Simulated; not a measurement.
# F12Tb4, PBE: a self-consistent calculation at fixed positions

Program: an electronic-structure code (development build), plane waves with its own PAW datasets. The cell is strained, with displaced atoms. It was generated, and needn't be a real material.

## Input

Lengths are in Å, energies in eV and positions fractional. Keys for the starting density, mixing and convergence are left out.

```yaml
crystal:
  lattice:
    - [6.605707, 0.071591, -0.072805]
    - [0.076383, 6.94713, -0.237592]
    - [-0.049006, -0.149892, 4.378203]
  atoms:
    - { symbol: F, position: [0.5013, 0.248887, 0.565227] }
    - { symbol: F, position: [0.952211, 0.771986, 0.127574] }
    - { symbol: F, position: [0.017, 0.265193, 0.872243] }
    - { symbol: F, position: [0.471488, 0.76344, 0.46271] }
    - { symbol: Tb, position: [0.364937, 0.222835, 0.006699] }
    - { symbol: Tb, position: [0.146914, 0.749179, 0.556334] }
    - { symbol: Tb, position: [0.839683, 0.266163, 0.467266] }
    - { symbol: Tb, position: [0.646471, 0.744623, 0.935199] }
    - { symbol: F, position: [0.164732, 0.130173, 0.303436] }
    - { symbol: F, position: [0.359128, 0.952569, 0.890065] }
    - { symbol: F, position: [0.650748, 0.382024, 0.0825] }
    - { symbol: F, position: [0.86274, 0.537272, 0.596553] }
    - { symbol: F, position: [0.817204, 0.922537, 0.641979] }
    - { symbol: F, position: [0.668943, 0.092304, 0.164292] }
    - { symbol: F, position: [0.318314, 0.558992, 0.916147] }
    - { symbol: F, position: [0.191335, 0.432153, 0.462998] }
kpoints:
  mp_grid: { grid: [3, 3, 4], shift: [0.5, 0.5, 0.0] }
magnetization:
  spin_polarized: false
scf:
  occupations: { method: fermi_dirac }
  lower_state_search: "off"
hamiltonian:
  pseudopotentials: { kind: paw }
  xc: pbe
basis:
  ecutwfc: 420
```

## Result

- Free energy: -49476.7779 eV per cell, -3092.2986 eV per atom (its zero depends on the PAW datasets)
- Energy extrapolated to zero smearing: -49475.1760 eV per cell
- Valence electrons: 160
- k-points at the start of the run: 19
- Spin: not polarised

Electrons near each atom are the smooth valence density's integral over a sphere (radii in Å: F 0.96, Tb 1.40). The spheres may overlap, only waves up to 11 Å⁻¹ are summed, and the values aren't ionic charges.

| Atom | Electrons |
|---|---|
| F 1 | 6.75 |
| F 2 | 6.74 |
| F 3 | 6.74 |
| F 4 | 6.74 |
| Tb 5 | 17.24 |
| Tb 6 | 16.76 |
| Tb 7 | 17.16 |
| Tb 8 | 16.75 |
| F 9 | 6.77 |
| F 10 | 6.84 |
| F 11 | 6.76 |
| F 12 | 6.81 |
| F 13 | 6.73 |
| F 14 | 6.79 |
| F 15 | 6.71 |
| F 16 | 6.71 |

Long-wave Fourier components of the smooth valence density, as the integral over the cell of the density times exp(-iG·r), in electrons:

| h k l | d, Å | Re | Im |
|---|---|---|---|
| 0 1 0 | 6.934 | 0.03 | -6.67 |
| 1 0 0 | 6.603 | -3.64 | 0.83 |
| 1 1 0 | 4.832 | -5.45 | 3.09 |
| 1 -1 0 | 4.733 | -5.31 | -1.96 |
| 0 0 1 | 4.370 | -1.48 | 7.91 |
| 0 1 -1 | 3.816 | 22.4 | 2.49 |
| 1 0 -1 | 3.680 | -30.9 | 0.11 |
| 1 0 1 | 3.609 | -25.8 | -1.85 |
| 0 1 1 | 3.588 | -8.73 | -5.96 |
| 0 2 0 | 3.467 | -48.9 | 1.50 |
| 1 1 -1 | 3.347 | -27.3 | 3.54 |
| 2 0 0 | 3.302 | -13.4 | 4.30 |
| 1 -1 1 | 3.262 | 25.8 | -5.95 |
| 1 -1 -1 | 3.162 | 35.0 | -4.97 |

This state isn't known to be the ground state. Spin polarisation was switched off, and a magnetic state may lie much lower.
